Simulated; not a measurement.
# Ni4Hg3, a composed functional: a self-consistent calculation at fixed positions

Program: an electronic-structure code (development build), plane waves with its own PAW datasets. The cell is a crystal's, with a point defect. It was generated, and needn't be a real material.

## Input

Lengths are in Å, energies in eV and positions fractional. Keys for the starting density, mixing and convergence are left out.

```yaml
crystal:
  lattice:
    - [4.44274, 0.066537, -0.036185]
    - [0.066537, 4.187438, -0.123734]
    - [-0.053848, -0.184135, 6.192023]
  atoms:
    - { symbol: Ni, position: [0.970537, 0.533918, 0.229052] }
    - { symbol: Ni, position: [0.040444, 0.488909, 0.812821] }
    - { symbol: Ni, position: [0.542661, 0.067382, 0.234688] }
    - { symbol: Ni, position: [0.475729, 0.109858, 0.731607] }
    - { symbol: Hg, position: [0.993579, 0.046872, 0.463045] }
    - { symbol: Hg, position: [0.512175, 0.498832, 0.964597] }
    - { symbol: Hg, position: [0.453239, 0.505283, 0.480328] }
kpoints:
  mp_grid: { grid: [4, 4, 3], shift: [0.5, 0.0, 0.0] }
magnetization:
  spin_polarized: false
scf:
  occupations: { method: fermi_dirac }
  lower_state_search: "off"
hamiltonian:
  pseudopotentials: { kind: paw }
  xc:
    exchange: { pbe: { weight: 1.0, kappa: 0.468, mu: 0.2076 } }
    correlation: pbe
basis:
  ecutwfc: 420
```

## Result

- Free energy: -64641.4352 eV per cell, -9234.4907 eV per atom (its zero depends on the PAW datasets)
- Energy extrapolated to zero smearing: -64641.3318 eV per cell
- Valence electrons: 132
- k-points at the start of the run: 24
- Spin: not polarised

Electrons near each atom are the smooth valence density's integral over a sphere (radii in Å: Ni 1.38, Hg 1.40). The spheres may overlap, only waves up to 11 Å⁻¹ are summed, and the values aren't ionic charges.

| Atom | Electrons |
|---|---|
| Ni 1 | 17.58 |
| Ni 2 | 17.65 |
| Ni 3 | 17.68 |
| Ni 4 | 18.08 |
| Hg 5 | 18.80 |
| Hg 6 | 19.12 |
| Hg 7 | 18.86 |

Long-wave Fourier components of the smooth valence density, as its integral over the cell times exp(-iG·r), in electrons:

| h k l | d, Å | Re | Im |
|---|---|---|---|
| 0 0 1 | 6.183 | -9.14 | -3.52 |
| 1 0 0 | 4.441 | -15.1 | -2.03 |
| 0 1 0 | 4.181 | -20.5 | -18.1 |
| 1 0 -1 | 3.634 | -18.1 | 10.4 |
| 1 0 1 | 3.581 | 5.25 | -2.10 |
| 0 1 -1 | 3.562 | -26.9 | 9.79 |
| 0 1 1 | 3.372 | -13.4 | -1.87 |
| 0 0 2 | 3.092 | -14.7 | 14.8 |
| 1 1 0 | 3.091 | -12.3 | 18.1 |
| 1 -1 0 | 2.999 | -11.9 | -6.19 |
| 1 1 -1 | 2.827 | -17.0 | 1.53 |
| 1 -1 1 | 2.733 | -16.3 | -2.95 |
| 1 1 1 | 2.707 | -17.1 | -1.35 |
| 1 -1 -1 | 2.665 | -16.6 | -9.57 |

This state isn't known to be the ground state.
